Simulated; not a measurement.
# MgPbLi2, r2SCAN: a self-consistent calculation at fixed positions

Program: an electronic-structure code (development build), plane waves with its own PAW datasets. The cell is disordered. It was generated, and needn't be a real material.

## Input

Lengths are in Å, energies in eV and positions fractional. Keys for the starting density, mixing and convergence are left out.

```yaml
crystal:
  lattice:
    - [4.566719, -0.273028, -0.304794]
    - [0.202579, 4.888324, -1.482017]
    - [0.177888, -0.384431, 3.937806]
  atoms:
    - { symbol: Mg, position: [0.636532, 0.305742, 0.961607] }
    - { symbol: Pb, position: [0.143286, 0.385317, 0.445519] }
    - { symbol: Li, position: [0.622504, 0.891837, 0.259918] }
    - { symbol: Li, position: [0.133692, 0.969806, 0.740725] }
kpoints:
  mp_grid: { grid: [4, 4, 5], shift: [0.0, 0.0, 0.5] }
magnetization:
  spin_polarized: false
scf:
  occupations: { method: fermi_dirac, width: 0.12 }
  lower_state_search: "off"
hamiltonian:
  pseudopotentials: { kind: paw }
  xc: r2scan
basis:
  ecutwfc: 500
```

## Result

- Free energy: -14257.5859 eV per cell, -3564.3965 eV per atom (its zero depends on the PAW datasets)
- Energy extrapolated to zero smearing: -14257.5535 eV per cell
- Valence electrons: 30
- k-points at the start of the run: 42
- Spin: not polarised

Electrons near each atom are the smooth valence density's integral over a sphere (radii in Å: Mg 1.40, Pb 1.40, Li 1.40). The spheres may overlap, only waves up to 11 Å⁻¹ are summed, and the values aren't ionic charges.

| Atom | Electrons |
|---|---|
| Mg 1 | 8.92 |
| Pb 2 | 12.15 |
| Li 3 | 2.53 |
| Li 4 | 2.76 |

Long-wave Fourier components of the smooth valence density, as the integral over the cell of the density times exp(-iG·r), in electrons:

| h k l | d, Å | Re | Im |
|---|---|---|---|
| 0 1 0 | 4.730 | -6.75 | -13.0 |
| 1 0 0 | 4.584 | 1.02 | -2.11 |
| 0 0 1 | 3.664 | -1.37 | -1.13 |
| 0 1 -1 | 3.642 | 3.09 | -3.61 |
| 1 -1 0 | 3.299 | -2.46 | 2.04 |
| 1 1 0 | 3.285 | -1.57 | 3.13 |
| 1 0 -1 | 2.885 | -7.94 | 10.5 |
| 1 1 -1 | 2.869 | 11.8 | -5.77 |
| 1 0 1 | 2.840 | -9.04 | 10.1 |
| 1 -1 1 | 2.834 | 3.37 | -12.2 |
| 0 1 1 | 2.477 | 2.71 | -1.07 |
| 0 2 -1 | 2.456 | -7.56 | -1.22 |
| 0 2 0 | 2.365 | -2.33 | 11.6 |
| 2 0 0 | 2.292 | -2.20 | -14.4 |

This state isn't known to be the ground state.
